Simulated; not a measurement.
# Hg4In2, r2SCAN with spin-orbit coupling: a self-consistent calculation at fixed positions

Program: an electronic-structure code (development build), plane waves with its own PAW datasets. The cell is a known structure type with other elements put in, at an estimated volume. It was generated, and needn't be a real material.

## Input

Lengths are in Å, energies in eV and positions fractional. Keys for the starting density, mixing and convergence are left out.

```yaml
crystal:
  lattice:
    - [2.483217, 4.301055, 0.0]
    - [-2.483217, 4.301055, 0.0]
    - [0.0, 0.0, 6.051826]
  atoms:
    - { symbol: Hg, position: [0.3333, 0.3334, 0.25] }
    - { symbol: Hg, position: [0.6666, 0.6667, 0.75] }
    - { symbol: Hg, position: [0.0, 0.0, 0.0] }
    - { symbol: Hg, position: [0.0, 0.0, 0.5] }
    - { symbol: In, position: [0.3333, 0.3334, 0.75] }
    - { symbol: In, position: [0.6666, 0.6667, 0.25] }
kpoints:
  mp_grid: { grid: [4, 4, 3], shift: [0.0, 0.0, 0.0] }
magnetization:
  noncollinear: true
  spin_orbit: true
scf:
  occupations: { method: fermi_dirac, width: 0.1076 }
hamiltonian:
  pseudopotentials: { kind: paw_fr }
  xc: r2scan
basis:
  ecutwfc: 500
```

## Result

- Free energy: -66415.5231 eV per cell, -11069.2538 eV per atom (its zero depends on the PAW datasets)
- Energy extrapolated to zero smearing: -66415.4851 eV per cell
- Valence electrons: 106
- k-points at the start of the run: 14
- Spin: spinor wavefunctions, with every site's spin moment under 0.01 μB

Electrons near each atom are the smooth valence density's integral over a sphere (radii in Å: Hg 1.40, In 1.40). The spheres may overlap, only waves up to 11 Å⁻¹ are summed, and the values aren't ionic charges.

| Atom | Electrons |
|---|---|
| Hg 1 | 18.72 |
| Hg 2 | 18.72 |
| Hg 3 | 18.65 |
| Hg 4 | 18.65 |
| In 5 | 11.47 |
| In 6 | 11.47 |

Long-wave Fourier components of the smooth valence density, as its integral over the cell times exp(-iG·r), in electrons:

| h k l | d, Å | Re | Im |
|---|---|---|---|
| 0 1 0 | 4.301 | 6.04 | 0.01 |
| 1 0 0 | 4.301 | 6.04 | -0.01 |
| 1 1 0 | 4.301 | 6.05 | 0.00 |
| 0 1 1 | 3.506 | -9.54 | 0.00 |
| 0 1 -1 | 3.506 | 9.54 | 0.00 |
| 1 0 1 | 3.506 | -9.54 | 0.00 |
| 1 0 -1 | 3.506 | 9.54 | 0.00 |
| 1 1 1 | 3.506 | 9.54 | 0.00 |
| 1 1 -1 | 3.506 | -9.54 | 0.00 |
| 0 0 2 | 3.026 | -15.2 | 0.00 |
| 1 -1 0 | 2.483 | 54.1 | 0.02 |
| 1 2 0 | 2.483 | 54.1 | -0.01 |
| 2 1 0 | 2.483 | 54.1 | 0.01 |
| 0 1 2 | 2.475 | 37.3 | -0.01 |

This state isn't known to be the ground state.
